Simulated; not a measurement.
# Ta2Te8, r2SCAN with spin-orbit coupling: a self-consistent calculation at fixed positions

Program: an electronic-structure code (development build), plane waves with its own PAW datasets. The cell is a known structure type with other elements put in, at an estimated volume. It was generated, and needn't be a real material.

## Input

Lengths are in Å, energies in eV and positions fractional. Keys for the starting density, mixing and convergence are left out.

```yaml
crystal:
  lattice:
    - [6.506083, 0.0, 0.0]
    - [0.0, 6.506083, 0.0]
    - [0.0, 0.0, 6.800053]
  atoms:
    - { symbol: Ta, position: [0.0, 0.0, 0.235] }
    - { symbol: Ta, position: [0.0, 0.0, 0.735] }
    - { symbol: Te, position: [0.144, 0.3278, 0.0] }
    - { symbol: Te, position: [0.6722, 0.144, 0.0] }
    - { symbol: Te, position: [0.856, 0.6722, 0.0] }
    - { symbol: Te, position: [0.3278, 0.856, 0.0] }
    - { symbol: Te, position: [0.856, 0.3278, 0.5] }
    - { symbol: Te, position: [0.3278, 0.144, 0.5] }
    - { symbol: Te, position: [0.144, 0.6722, 0.5] }
    - { symbol: Te, position: [0.6722, 0.856, 0.5] }
kpoints:
  mp_grid: { grid: [3, 3, 3], shift: [0.0, 0.0, 0.0] }
magnetization:
  noncollinear: true
  spin_orbit: true
scf:
  occupations: { method: fermi_dirac, width: 0.1475 }
hamiltonian:
  pseudopotentials: { kind: paw_fr }
  xc: r2scan
basis:
  ecutwfc: 500
```

## Result

- Free energy: -75710.9114 eV per cell, -7571.0911 eV per atom (its zero depends on the PAW datasets)
- Energy extrapolated to zero smearing: -75710.7965 eV per cell
- Valence electrons: 154
- k-points at the start of the run: 6
- Spin: spinor wavefunctions, with every site's spin moment under 0.01 μB

Electrons near each atom are the smooth valence density's integral over a sphere (radii in Å: Ta 1.40, Te 1.40). The spheres may overlap, only waves up to 11 Å⁻¹ are summed, and the values aren't ionic charges.

| Atom | Electrons |
|---|---|
| Ta 1 | 11.13 |
| Ta 2 | 11.13 |
| Te 3 | 14.13 |
| Te 4 | 14.13 |
| Te 5 | 14.13 |
| Te 6 | 14.13 |
| Te 7 | 14.13 |
| Te 8 | 14.13 |
| Te 9 | 14.13 |
| Te 10 | 14.13 |

Long-wave Fourier components of the smooth valence density, as the integral over the cell of the density times exp(-iG·r), in electrons:

| h k l | d, Å | Re | Im |
|---|---|---|---|
| 0 1 0 | 6.506 | 30.2 | 0.00 |
| 1 0 0 | 6.506 | 30.2 | 0.00 |
| 1 1 0 | 4.601 | -9.76 | 0.00 |
| 1 -1 0 | 4.601 | -9.76 | 0.00 |
| 0 0 2 | 3.400 | 68.0 | -2.85 |
| 0 2 0 | 3.253 | -17.7 | 0.00 |
| 2 0 0 | 3.253 | -17.7 | 0.00 |
| 0 1 2 | 3.013 | -7.38 | -2.52 |
| 0 1 -2 | 3.013 | -7.38 | 2.52 |
| 1 0 2 | 3.013 | -7.38 | -2.52 |
| 1 0 -2 | 3.013 | -7.38 | 2.52 |
| 1 2 0 | 2.910 | 3.84 | 0.00 |
| 1 -2 0 | 2.910 | 3.84 | 0.00 |
| 2 1 0 | 2.910 | 3.84 | 0.00 |

This state isn't known to be the ground state.
